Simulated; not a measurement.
# Co2As2, PBE +U: a self-consistent calculation at fixed positions

Program: an electronic-structure code (development build), plane waves with its own PAW datasets. The cell is a known structure type with other elements put in, at an estimated volume. It was generated, and needn't be a real material.

## Input

Lengths are in Å, energies in eV and positions fractional. Keys for the starting density, mixing and convergence are left out.

```yaml
crystal:
  lattice:
    - [5.17664541, 2.58832271, 2.58832271]
    - [2.58832271, 5.17664541, 2.58832271]
    - [2.58832271, 2.58832271, 5.17664541]
  atoms:
    - { symbol: Co, position: [0.0, 0.0, 0.0], spin: 4.0 }
    - { symbol: Co, position: [0.5, 0.5, 0.5], spin: 4.0 }
    - { symbol: As, position: [0.25, 0.25, 0.25] }
    - { symbol: As, position: [0.75, 0.75, 0.75] }
kpoints:
  mp_grid: { grid: [6, 6, 6], shift: [0.0, 0.0, 0.0] }
magnetization:
  spin_polarized: true
scf:
  occupations: { method: fermi_dirac }
hamiltonian:
  pseudopotentials: { kind: paw }
  xc: pbe
  hubbard:
    projectors: all-electron-ortho-atomic
    sites: [{ species: Co, l: d, u_eff: 2.41 }]
basis:
  ecutwfc: 420
```

## Result

- Free energy: -19960.6692 eV per cell, -4990.1673 eV per atom (its zero depends on the PAW datasets)
- Energy extrapolated to zero smearing: -19960.6403 eV per cell
- Valence electrons: 64
- k-points at the start of the run: 32
- Spin: collinear
- Total spin moment of the cell: about 3.9 μB

Electrons near each atom are the smooth valence density's integral over a sphere (radii in Å: Co 1.39, As 1.40). The spheres may overlap, only waves up to 11 Å⁻¹ are summed, and the values aren't ionic charges. The spin moments are the program's own, from other spheres that don't overlap.

| Atom | Electrons | Spin moment, μB |
|---|---|---|
| Co 1 | 16.29 | 2.00 |
| Co 2 | 16.29 | 2.00 |
| As 3 | 14.08 | -0.09 |
| As 4 | 14.08 | -0.09 |

Long-wave Fourier components of the smooth valence density, as the integral over the cell of the density times exp(-iG·r), in electrons:

| h k l | d, Å | Re | Im |
|---|---|---|---|
| 2 2 2 | 2.989 | 5.08 | 0.00 |
| 0 1 1 | 2.989 | 4.97 | 0.00 |
| 1 0 1 | 2.989 | 4.97 | 0.00 |
| 1 1 0 | 2.989 | 4.97 | 0.00 |
| 1 1 2 | 2.588 | 41.0 | 0.00 |
| 1 2 1 | 2.588 | 41.0 | 0.00 |
| 2 1 1 | 2.588 | 41.0 | 0.00 |
| 2 3 3 | 1.830 | 30.8 | 0.00 |
| 3 2 3 | 1.830 | 30.8 | 0.00 |
| 3 3 2 | 1.830 | 30.8 | 0.00 |
| 0 1 -1 | 1.830 | 30.6 | 0.00 |
| 1 0 -1 | 1.830 | 30.6 | 0.00 |
| 1 -1 0 | 1.830 | 30.6 | 0.00 |
| 3 3 4 | 1.561 | 4.33 | 0.00 |

A later search on this cell and these settings reached a state 5.7 meV per atom lower, so the state above isn't the ground state.
